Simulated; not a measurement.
# Tl3Y3Mg3, BLYP: a self-consistent calculation at fixed positions

Program: an electronic-structure code (development build), plane waves with its own PAW datasets. The cell matches entry 7222790 of the Crystallography Open Database, at 1.015 times its volume per atom.

## Input

Lengths are in Å, energies in eV and positions fractional. Keys for the starting density, mixing and convergence are left out.

```yaml
crystal:
  lattice:
    - [3.771719, 6.532808, 0.0]
    - [-3.771719, 6.532808, 0.0]
    - [0.0, 0.0, 4.622052]
  atoms:
    - { symbol: Tl, position: [0.3333, 0.3334, 0.5] }
    - { symbol: Tl, position: [0.6667, 0.6666, 0.5] }
    - { symbol: "Y", position: [0.5712, 0.4288, 0.0] }
    - { symbol: "Y", position: [0.4288, 0.0, 0.0] }
    - { symbol: "Y", position: [0.0, 0.5712, 0.0] }
    - { symbol: Tl, position: [0.0, 0.0, 0.0] }
    - { symbol: Mg, position: [0.2442, 0.7558, 0.5] }
    - { symbol: Mg, position: [0.7558, 0.0, 0.5] }
    - { symbol: Mg, position: [0.0, 0.2442, 0.5] }
kpoints:
  mp_grid: { grid: [3, 3, 4], shift: [0.0, 0.0, 0.0] }
magnetization:
  spin_polarized: false
scf:
  occupations: { method: fermi_dirac, width: 0.0747 }
  lower_state_search: "off"
hamiltonian:
  pseudopotentials: { kind: paw }
  xc: blyp
basis:
  ecutwfc: 420
```

## Result

- Free energy: -51782.7577 eV per cell, -5753.6397 eV per atom (its zero depends on the PAW datasets)
- Energy extrapolated to zero smearing: -51782.7353 eV per cell
- Valence electrons: 102
- k-points at the start of the run: 12
- Spin: not polarised

Electrons near each atom are the smooth valence density's integral over a sphere (radii in Å: Tl 1.40, Y 1.40, Mg 1.40). The spheres may overlap, only waves up to 11 Å⁻¹ are summed, and the values aren't ionic charges.

| Atom | Electrons |
|---|---|
| Tl 1 | 11.56 |
| Tl 2 | 11.56 |
| Y 3 | 8.82 |
| Y 4 | 8.82 |
| Y 5 | 8.82 |
| Tl 6 | 11.54 |
| Mg 7 | 8.98 |
| Mg 8 | 8.98 |
| Mg 9 | 8.98 |

Long-wave Fourier components of the smooth valence density, as its integral over the cell times exp(-iG·r), in electrons:

| h k l | d, Å | Re | Im |
|---|---|---|---|
| 0 1 0 | 6.533 | 2.37 | 0.00 |
| 1 1 0 | 6.533 | 2.38 | 0.00 |
| 1 0 0 | 6.533 | 2.38 | 0.00 |
| 0 0 1 | 4.622 | -12.0 | 0.00 |
| 0 1 1 | 3.773 | 3.59 | 0.00 |
| 0 1 -1 | 3.773 | 3.59 | 0.00 |
| 1 0 1 | 3.773 | 3.58 | 0.00 |
| 1 0 -1 | 3.773 | 3.58 | 0.00 |
| 1 1 1 | 3.773 | 3.58 | 0.00 |
| 1 1 -1 | 3.773 | 3.58 | 0.00 |
| 1 2 0 | 3.772 | 11.0 | 4.26 |
| 1 -1 0 | 3.772 | 11.0 | 4.26 |
| 2 1 0 | 3.772 | 11.0 | -4.26 |
| 0 2 0 | 3.266 | 5.47 | 0.00 |

This state isn't known to be the ground state.
